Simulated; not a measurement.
# Pd2Ge, PBE: a self-consistent calculation at fixed positions

Program: an electronic-structure code (development build), plane waves with its own PAW datasets. The cell is a known structure type with other elements put in, at an estimated volume. It was generated, and needn't be a real material.

## Input

Lengths are in Å, energies in eV and positions fractional. Keys for the starting density, mixing and convergence are left out.

```yaml
crystal:
  lattice:
    - [0.0, 3.910348, 0.0]
    - [3.910348, 0.0, 0.0]
    - [1.955174, 1.955174, -4.552486]
  atoms:
    - { symbol: Pd, position: [0.75, 0.25, 0.5], spin: 1, spin_axis: [0.54806, 0.03025, -0.83589] }
    - { symbol: Pd, position: [0.25, 0.75, 0.5], spin: 1, spin_axis: [-0.33953, -0.57269, -0.74616] }
    - { symbol: Ge, position: [0.0, 0.0, 0.0] }
kpoints:
  mp_grid: { grid: [5, 5, 4], shift: [0.0, 0.0, 0.5] }
magnetization:
  noncollinear: true
  spin_orbit: false
scf:
  occupations: { method: fermi_dirac }
hamiltonian:
  pseudopotentials: { kind: paw }
  xc: pbe
basis:
  ecutwfc: 420
```

## Result

- Free energy: -18239.9297 eV per cell, -6079.9766 eV per atom (its zero depends on the PAW datasets)
- Energy extrapolated to zero smearing: -18239.8969 eV per cell
- Valence electrons: 50
- k-points at the start of the run: 30
- Spin: spinor wavefunctions, with every site's spin moment under 0.01 μB

Electrons near each atom are the smooth valence density's integral over a sphere (radii in Å: Pd 1.40, Ge 1.40). The spheres may overlap, only waves up to 11 Å⁻¹ are summed, and the values aren't ionic charges.

| Atom | Electrons |
|---|---|
| Pd 1 | 17.07 |
| Pd 2 | 17.07 |
| Ge 3 | 12.45 |

Long-wave Fourier components of the smooth valence density, as the integral over the cell of the density times exp(-iG·r), in electrons:

| h k l | d, Å | Re | Im |
|---|---|---|---|
| 0 0 1 | 4.553 | -18.0 | 0.00 |
| 0 1 0 | 3.593 | 10.4 | 0.00 |
| 0 1 1 | 3.593 | 10.4 | 0.00 |
| 1 0 0 | 3.593 | 10.4 | 0.00 |
| 1 0 1 | 3.593 | 10.4 | 0.00 |
| 1 1 1 | 2.765 | -12.5 | 0.00 |
| 1 -1 0 | 2.765 | -12.5 | 0.00 |
| 0 1 2 | 2.398 | 8.24 | 0.00 |
| 0 1 -1 | 2.398 | 8.24 | 0.00 |
| 1 0 2 | 2.398 | 8.24 | 0.00 |
| 1 0 -1 | 2.398 | 8.24 | 0.00 |
| 1 1 0 | 2.363 | 26.7 | 0.00 |
| 1 1 2 | 2.363 | 26.7 | 0.00 |
| 1 -1 1 | 2.363 | 26.7 | 0.00 |

This state isn't known to be the ground state.
